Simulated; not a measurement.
# S8Tl4Au2P2, PBE: a self-consistent calculation at fixed positions

Program: an electronic-structure code (development build), plane waves with its own PAW datasets. The cell is strained, with displaced atoms. It was generated, and needn't be a real material.

## Input

Lengths are in Å, energies in eV and positions fractional. Keys for the starting density, mixing and convergence are left out.

```yaml
crystal:
  lattice:
    - [6.258791, -0.391332, 0.006448]
    - [-0.404055, 6.575585, 0.559655]
    - [-0.587419, 0.807035, 9.116791]
  atoms:
    - { symbol: S, position: [0.879406, 0.496464, 0.220223] }
    - { symbol: S, position: [0.129367, 0.01116, 0.769876] }
    - { symbol: S, position: [0.119992, 0.50722, 0.770737] }
    - { symbol: S, position: [0.891717, 0.012488, 0.221596] }
    - { symbol: Tl, position: [0.420422, 0.242773, 0.15763] }
    - { symbol: Tl, position: [0.576109, 0.767359, 0.842712] }
    - { symbol: S, position: [0.310334, 0.263052, 0.512014] }
    - { symbol: S, position: [0.698296, 0.740929, 0.489048] }
    - { symbol: Au, position: [0.999524, 0.501342, 0.001437] }
    - { symbol: Au, position: [0.990703, 0.012544, 0.990204] }
    - { symbol: P, position: [0.284713, 0.254407, 0.738738] }
    - { symbol: P, position: [0.697608, 0.735791, 0.270183] }
    - { symbol: Tl, position: [0.782186, 0.247517, 0.52234] }
    - { symbol: Tl, position: [0.186891, 0.739964, 0.447935] }
    - { symbol: S, position: [0.564986, 0.26603, 0.854498] }
    - { symbol: S, position: [0.432977, 0.752343, 0.157109] }
kpoints:
  mp_grid: { grid: [3, 3, 2], shift: [0.0, 0.0, 0.0] }
magnetization:
  spin_polarized: false
scf:
  occupations: { method: fermi_dirac }
  lower_state_search: "off"
hamiltonian:
  pseudopotentials: { kind: paw }
  xc: pbe
basis:
  ecutwfc: 420
```

## Result

- Free energy: -80805.8516 eV per cell, -5050.3657 eV per atom (its zero depends on the PAW datasets)
- Energy extrapolated to zero smearing: -80805.8495 eV per cell
- Valence electrons: 148
- k-points at the start of the run: 10
- Spin: not polarised

Electrons near each atom are the smooth valence density's integral over a sphere (radii in Å: S 1.32, Tl 1.40, Au 1.40, P 1.39). The spheres may overlap, only waves up to 11 Å⁻¹ are summed, and the values aren't ionic charges.

| Atom | Electrons |
|---|---|
| S 1 | 5.58 |
| S 2 | 5.99 |
| S 3 | 5.50 |
| S 4 | 5.60 |
| Tl 5 | 11.15 |
| Tl 6 | 11.14 |
| S 7 | 5.39 |
| S 8 | 5.44 |
| Au 9 | 18.03 |
| Au 10 | 18.04 |
| P 11 | 6.11 |
| P 12 | 5.74 |
| Tl 13 | 11.17 |
| Tl 14 | 11.17 |
| S 15 | 5.48 |
| S 16 | 5.58 |

Long-wave Fourier components of the smooth valence density, as the integral over the cell of the density times exp(-iG·r), in electrons:

| h k l | d, Å | Re | Im |
|---|---|---|---|
| 0 0 1 | 9.018 | 23.6 | -1.32 |
| 0 1 0 | 6.467 | -0.48 | -1.94 |
| 1 0 0 | 6.216 | 20.5 | 0.86 |
| 0 1 1 | 5.734 | 4.51 | 0.42 |
| 1 0 -1 | 5.237 | 12.8 | 0.14 |
| 1 0 1 | 5.007 | 20.3 | -0.05 |
| 0 1 -1 | 4.880 | -0.59 | -2.77 |
| 1 -1 0 | 4.758 | 0.14 | 0.96 |
| 1 -1 -1 | 4.519 | 19.2 | 0.17 |
| 0 0 2 | 4.509 | 23.2 | 4.37 |
| 1 1 0 | 4.248 | -1.39 | 1.24 |
| 0 1 2 | 4.032 | -20.1 | -0.68 |
| 1 1 1 | 3.965 | -5.68 | -3.54 |
| 1 -1 1 | 3.954 | 3.12 | 4.85 |

This state isn't known to be the ground state.
